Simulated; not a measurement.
# Bi2I6, PBE with spin-orbit coupling: a self-consistent calculation at fixed positions

Program: an electronic-structure code (development build), plane waves with its own PAW datasets. The cell is strained, with displaced atoms. It was generated, and needn't be a real material.

## Input

Lengths are in Å, energies in eV and positions fractional. Keys for the starting density, mixing and convergence are left out.

```yaml
crystal:
  lattice:
    - [3.721683, 6.444206, 0.030092]
    - [-3.68592, 6.423558, 0.025404]
    - [-0.007614, -4.259814, 6.759727]
  atoms:
    - { symbol: Bi, position: [0.170948, 0.15128, 0.498505] }
    - { symbol: Bi, position: [0.83671, 0.84216, 0.499486] }
    - { symbol: I, position: [0.435679, 0.072699, 0.240635] }
    - { symbol: I, position: [0.755941, 0.415418, 0.245688] }
    - { symbol: I, position: [0.067736, 0.739818, 0.242457] }
    - { symbol: I, position: [0.573275, 0.922385, 0.766171] }
    - { symbol: I, position: [0.24671, 0.569701, 0.745087] }
    - { symbol: I, position: [0.920312, 0.255604, 0.757444] }
kpoints:
  mp_grid: { grid: [3, 3, 3], shift: [0.0, 0.0, 0.5] }
magnetization:
  noncollinear: true
  spin_orbit: true
scf:
  occupations: { method: fermi_dirac }
hamiltonian:
  pseudopotentials: { kind: paw_fr }
  xc: pbe
basis:
  ecutwfc: 420
```

## Result

- Free energy: -69975.2508 eV per cell, -8746.9063 eV per atom (its zero depends on the PAW datasets)
- Energy extrapolated to zero smearing: -69975.2504 eV per cell
- Valence electrons: 132
- k-points at the start of the run: 14
- Spin: spinor wavefunctions, with every site's spin moment under 0.01 μB

Electrons near each atom are the smooth valence density's integral over a sphere (radii in Å: Bi 1.40, I 1.40). The spheres may overlap, only waves up to 11 Å⁻¹ are summed, and the values aren't ionic charges.

| Atom | Electrons |
|---|---|
| Bi 1 | 12.72 |
| Bi 2 | 12.75 |
| I 3 | 15.09 |
| I 4 | 15.09 |
| I 5 | 15.11 |
| I 6 | 15.08 |
| I 7 | 15.10 |
| I 8 | 15.09 |

Long-wave Fourier components of the smooth valence density, as the integral over the cell of the density times exp(-iG·r), in electrons:

| h k l | d, Å | Re | Im |
|---|---|---|---|
| 0 0 1 | 6.778 | -21.8 | -0.20 |
| 1 0 0 | 6.145 | 12.7 | 1.47 |
| 1 1 -1 | 6.119 | 7.41 | -1.24 |
| 0 1 0 | 6.114 | 12.7 | -0.56 |
| 1 1 0 | 5.458 | -14.8 | 1.45 |
| 1 0 -1 | 5.424 | -16.4 | 1.86 |
| 0 1 -1 | 5.411 | -13.4 | 0.17 |
| 1 0 1 | 3.999 | -7.30 | 0.89 |
| 0 1 1 | 3.988 | -7.52 | -0.75 |
| 1 1 -2 | 3.972 | -7.39 | 0.47 |
| 2 1 -1 | 3.721 | -12.4 | -1.78 |
| 1 -1 0 | 3.704 | -18.9 | 0.18 |
| 1 2 -1 | 3.703 | -17.8 | -1.52 |
| 1 1 1 | 3.451 | 7.58 | -0.23 |

This state isn't known to be the ground state.
